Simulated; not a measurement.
# TmRu2Ge2, r2SCAN +U with spin-orbit coupling: a self-consistent calculation at fixed positions

Program: an electronic-structure code (development build), plane waves with its own PAW datasets. The cell is strained, with displaced atoms. It was generated, and needn't be a real material.

## Input

Lengths are in Å, energies in eV and positions fractional. Keys for the starting density, mixing and convergence are left out.

```yaml
crystal:
  lattice:
    - [0.007411, 4.230787, -0.054606]
    - [4.244202, 0.007411, -0.029691]
    - [2.160419, 2.182756, -4.969423]
  atoms:
    - { symbol: Tm, position: [0.011624, 0.998397, 0.009751] }
    - { symbol: Ru, position: [0.743597, 0.223421, 0.514106] }
    - { symbol: Ru, position: [0.267636, 0.774282, 0.473954] }
    - { symbol: Ge, position: [0.378389, 0.360939, 0.246025] }
    - { symbol: Ge, position: [0.629881, 0.626396, 0.763274] }
kpoints:
  mp_grid: { grid: [5, 5, 4], shift: [0.0, 0.0, 0.0] }
magnetization:
  noncollinear: true
  spin_orbit: true
scf:
  occupations: { method: fermi_dirac }
hamiltonian:
  pseudopotentials: { kind: paw_fr }
  xc: r2scan
  hubbard:
    projectors: all-electron-ortho-atomic
    sites: [{ species: Ru, l: d, u: 2.76, j: 0.48 }]
basis:
  ecutwfc: 500
```

## Result

- Free energy: -33266.6851 eV per cell, -6653.3370 eV per atom (its zero depends on the PAW datasets)
- Energy extrapolated to zero smearing: -33266.4767 eV per cell
- Valence electrons: 83
- k-points at the start of the run: 51
- Spin: spinor wavefunctions, with every site's spin moment under 0.01 μB

Electrons near each atom are the smooth valence density's integral over a sphere (radii in Å: Tm 1.40, Ru 1.40, Ge 1.40). The spheres may overlap, only waves up to 11 Å⁻¹ are summed, and the values aren't ionic charges.

| Atom | Electrons |
|---|---|
| Tm 1 | 20.77 |
| Ru 2 | 15.40 |
| Ru 3 | 15.40 |
| Ge 4 | 13.59 |
| Ge 5 | 13.45 |

Eigenvalues of the Hubbard occupation matrices (spin and orbital together):

- Ru 2 4d: 0.65 0.65 0.74 0.74 0.76 0.76 0.81 0.81 0.83 0.83
- Ru 3 4d: 0.65 0.65 0.74 0.74 0.76 0.76 0.81 0.81 0.83 0.83

Long-wave Fourier components of the smooth valence density, as its integral over the cell times exp(-iG·r), in electrons:

| h k l | d, Å | Re | Im |
|---|---|---|---|
| 0 0 1 | 4.926 | -5.56 | -2.22 |
| 1 0 1 | 3.924 | 0.05 | -1.50 |
| 0 1 1 | 3.917 | -0.01 | -1.14 |
| 0 1 0 | 3.878 | 6.90 | -0.38 |
| 1 0 0 | 3.851 | 0.52 | -0.84 |
| 1 1 1 | 3.001 | 15.5 | -2.44 |
| 1 -1 0 | 2.991 | 15.6 | -1.76 |
| 1 0 2 | 2.627 | 28.3 | -3.62 |
| 0 1 2 | 2.615 | 23.3 | -1.94 |
| 1 1 2 | 2.595 | 33.7 | -1.99 |
| 0 1 -1 | 2.580 | 21.9 | 2.02 |
| 1 -1 1 | 2.566 | 30.4 | -2.14 |
| 1 0 -1 | 2.562 | 29.3 | -0.37 |
| 1 -1 -1 | 2.547 | 32.2 | -1.68 |

A later search on this cell and these settings reached a state 145 meV per atom lower, so the state above isn't the ground state. An open f shell has many self-consistent states, and a run often ends in a higher one.
